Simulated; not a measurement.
# GdPd2In, a composed functional: a self-consistent calculation at fixed positions

Program: an electronic-structure code (development build), plane waves with its own PAW datasets. The cell is a crystal's, with a point defect. It was generated, and needn't be a real material.

## Input

Lengths are in Å, energies in eV and positions fractional. Keys for the starting density, mixing and convergence are left out.

```yaml
crystal:
  lattice:
    - [-0.000708, 3.477812, 3.260159]
    - [3.140079, 0.083465, 3.175987]
    - [3.285948, 3.539508, -0.062404]
  atoms:
    - { symbol: Gd, position: [0.511257, 0.500318, 0.486956] }
    - { symbol: Pd, position: [0.001727, 0.994018, 0.991866] }
    - { symbol: In, position: [0.252746, 0.258852, 0.247062] }
    - { symbol: Pd, position: [0.745545, 0.761741, 0.762399] }
kpoints:
  mp_grid: { grid: [5, 5, 5], shift: [0.5, 0.0, 0.5] }
magnetization:
  spin_polarized: false
scf:
  occupations: { method: fermi_dirac }
  lower_state_search: "off"
hamiltonian:
  pseudopotentials: { kind: paw }
  xc: { exchange: { pbe: 0.74, b88: 0.26 }, correlation: lda }
basis:
  ecutwfc: 420
```

## Result

- Free energy: -29124.8282 eV per cell, -7281.2071 eV per atom (its zero depends on the PAW datasets)
- Energy extrapolated to zero smearing: -29124.5662 eV per cell
- Valence electrons: 67
- k-points at the start of the run: 63
- Spin: not polarised

Electrons near each atom are the smooth valence density's integral over a sphere (radii in Å: Gd 1.40, Pd 1.40, In 1.40). The spheres may overlap, only waves up to 11 Å⁻¹ are summed, and the values aren't ionic charges.

| Atom | Electrons |
|---|---|
| Gd 1 | 16.13 |
| Pd 2 | 17.38 |
| In 3 | 11.76 |
| Pd 4 | 17.43 |

Long-wave Fourier components of the smooth valence density, as its integral over the cell times exp(-iG·r), in electrons:

| h k l | d, Å | Re | Im |
|---|---|---|---|
| 0 0 1 | 3.921 | 2.37 | 4.27 |
| 1 0 0 | 3.828 | 0.60 | 5.37 |
| 1 1 1 | 3.815 | -0.13 | -3.58 |
| 0 1 0 | 3.693 | 1.64 | 5.10 |
| 1 0 1 | 3.464 | 3.30 | 1.29 |
| 1 1 0 | 3.247 | 3.16 | 0.67 |
| 0 1 1 | 3.209 | 3.20 | 4.16 |
| 1 1 2 | 2.407 | 33.2 | -0.13 |
| 2 1 1 | 2.378 | 32.9 | -1.21 |
| 0 1 -1 | 2.360 | 32.6 | -1.21 |
| 1 0 -1 | 2.336 | 32.1 | -1.05 |
| 1 -1 0 | 2.304 | 31.7 | 0.14 |
| 1 2 1 | 2.232 | 30.3 | -1.25 |
| 1 0 2 | 2.092 | -0.27 | -2.77 |

A later search on this cell and these settings reached a state 17 meV per atom lower, so the state above isn't the ground state.
